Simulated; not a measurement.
# YKS2, PBE: a self-consistent calculation at fixed positions

Program: an electronic-structure code (development build), plane waves with its own PAW datasets. The cell is strained, with displaced atoms. It was generated, and needn't be a real material.

## Input

Lengths are in Å, energies in eV and positions fractional. Keys for the starting density, mixing and convergence are left out.

```yaml
crystal:
  lattice:
    - [4.0504, -0.013783, 0.086785]
    - [-2.037136, 3.435594, -0.051389]
    - [0.165374, -2.302547, 7.299705]
  atoms:
    - { symbol: "Y", position: [0.497039, 0.99214, 0.488682] }
    - { symbol: K, position: [0.990613, 0.999745, 0.994551] }
    - { symbol: S, position: [0.234389, 0.470031, 0.710506] }
    - { symbol: S, position: [0.765904, 0.53615, 0.296902] }
kpoints:
  mp_grid: { grid: [5, 6, 3], shift: [0.5, 0.0, 0.5] }
magnetization:
  spin_polarized: false
scf:
  occupations: { method: fermi_dirac }
  lower_state_search: "off"
hamiltonian:
  pseudopotentials: { kind: paw }
  xc: pbe
basis:
  ecutwfc: 420
```

## Result

- Free energy: -7198.1386 eV per cell, -1799.5346 eV per atom (its zero depends on the PAW datasets)
- Energy extrapolated to zero smearing: -7198.1386 eV per cell
- Valence electrons: 32
- k-points at the start of the run: 46
- Spin: not polarised

Electrons near each atom are the smooth valence density's integral over a sphere (radii in Å: Y 1.40, K 1.40, S 1.32). The spheres may overlap, only waves up to 11 Å⁻¹ are summed, and the values aren't ionic charges.

| Atom | Electrons |
|---|---|
| Y 1 | 8.83 |
| K 2 | 7.87 |
| S 3 | 5.37 |
| S 4 | 5.44 |

Long-wave Fourier components of the smooth valence density, as the integral over the cell of the density times exp(-iG·r), in electrons:

| h k l | d, Å | Re | Im |
|---|---|---|---|
| 0 0 1 | 7.289 | -4.30 | -0.28 |
| 0 0 2 | 3.645 | 6.00 | 1.59 |
| 1 0 0 | 3.451 | 0.33 | 0.23 |
| 1 -1 0 | 3.431 | 0.41 | 0.52 |
| 0 1 -1 | 3.389 | 0.13 | -0.06 |
| 1 -1 1 | 3.369 | 5.02 | 0.78 |
| 1 0 -1 | 3.279 | 5.06 | -0.30 |
| 0 1 0 | 3.267 | 5.10 | 0.41 |
| 1 0 1 | 2.980 | 15.2 | 0.80 |
| 0 1 -2 | 2.910 | 14.8 | -0.65 |
| 1 -1 -1 | 2.894 | 14.6 | -0.19 |
| 1 -1 2 | 2.785 | 1.89 | 0.00 |
| 0 1 1 | 2.693 | 1.99 | -0.48 |
| 1 0 -2 | 2.676 | 1.85 | 0.61 |

This state isn't known to be the ground state.
